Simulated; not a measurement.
# Sc2Fe2O6, a composed functional: a self-consistent calculation at fixed positions

Program: an electronic-structure code (development build), plane waves with its own PAW datasets. The cell is a slab in vacuum. It was generated, and needn't be a real material.

## Input

Lengths are in Å, energies in eV and positions fractional. Keys for the starting density, mixing and convergence are left out.

```yaml
crystal:
  lattice:
    - [5.506927, 0.0, 0.0]
    - [-2.242691, 4.658051, 0.0]
    - [0.0, 0.0, 17.292078]
  atoms:
    - { symbol: Sc, position: [0.561998, 0.314777, 0.075771], spin: 0.0 }
    - { symbol: Sc, position: [0.927177, 0.990148, 0.192034], spin: 0.0 }
    - { symbol: Fe, position: [0.003432, 0.042183, 0.015902], spin: 4.0 }
    - { symbol: Fe, position: [0.355935, 0.680214, 0.139995], spin: 4.0 }
    - { symbol: O, position: [0.194993, 0.262106, 0.118887], spin: 0.0 }
    - { symbol: O, position: [0.27182, 0.885649, 0.047296], spin: 0.0 }
    - { symbol: O, position: [0.095726, 0.712066, 0.212441], spin: 0.0 }
    - { symbol: O, position: [0.547687, 0.602173, 0.236839], spin: 0.0 }
    - { symbol: O, position: [0.636506, 0.151248, 0.170555], spin: 0.0 }
    - { symbol: O, position: [0.729182, 0.743978, 0.093296], spin: 0.0 }
kpoints:
  mp_grid: { grid: [4, 4, 1], shift: [0.0, 0.0, 0.0] }
magnetization:
  spin_polarized: true
scf:
  occupations: { method: fermi_dirac }
hamiltonian:
  pseudopotentials: { kind: paw }
  xc: { exchange: rpw86, correlation: pbe }
basis:
  ecutwfc: 420
```

## Result

- Free energy: -16761.9584 eV per cell, -1676.1958 eV per atom (its zero depends on the PAW datasets)
- Energy extrapolated to zero smearing: -16761.8346 eV per cell
- Valence electrons: 90
- k-points at the start of the run: 10
- Spin: collinear
- Total spin moment of the cell: about -0.1 μB

Electrons near each atom are the smooth valence density's integral over a sphere (radii in Å: Sc 1.40, Fe 1.40, O 0.95). The spheres may overlap, only waves up to 11 Å⁻¹ are summed, and the values aren't ionic charges. The spin moments are the program's own, from other spheres that don't overlap.

| Atom | Electrons | Spin moment, μB |
|---|---|---|
| Sc 1 | 10.04 | 0.01 |
| Sc 2 | 9.85 | -0.01 |
| Fe 3 | 15.17 | 3.02 |
| Fe 4 | 15.66 | -2.84 |
| O 5 | 5.74 | 0.00 |
| O 6 | 5.58 | 0.12 |
| O 7 | 5.51 | -0.27 |
| O 8 | 5.36 | -0.50 |
| O 9 | 5.60 | -0.05 |
| O 10 | 5.69 | 0.03 |

Long-wave Fourier components of the smooth valence density, as the integral over the cell of the density times exp(-iG·r), in electrons:

| h k l | d, Å | Re | Im |
|---|---|---|---|
| 0 0 1 | 17.292 | 58.8 | -54.9 |
| 0 0 2 | 8.646 | 3.66 | -55.7 |
| 0 0 3 | 5.764 | -17.3 | -20.1 |
| 1 0 0 | 4.962 | 0.93 | -6.69 |
| 1 0 1 | 4.769 | -0.18 | -0.97 |
| 1 0 -1 | 4.769 | 6.11 | -11.2 |
| 0 1 0 | 4.658 | 13.3 | 9.41 |
| 1 -1 0 | 4.510 | 16.2 | 6.84 |
| 0 1 1 | 4.498 | 24.4 | 0.20 |
| 0 1 -1 | 4.498 | 2.87 | 2.13 |
| 1 -1 1 | 4.364 | 19.8 | -2.59 |
| 1 -1 -1 | 4.364 | 5.75 | 7.46 |
| 0 0 4 | 4.323 | -2.97 | 1.29 |
| 1 0 2 | 4.303 | 1.14 | 4.46 |

This state isn't known to be the ground state.
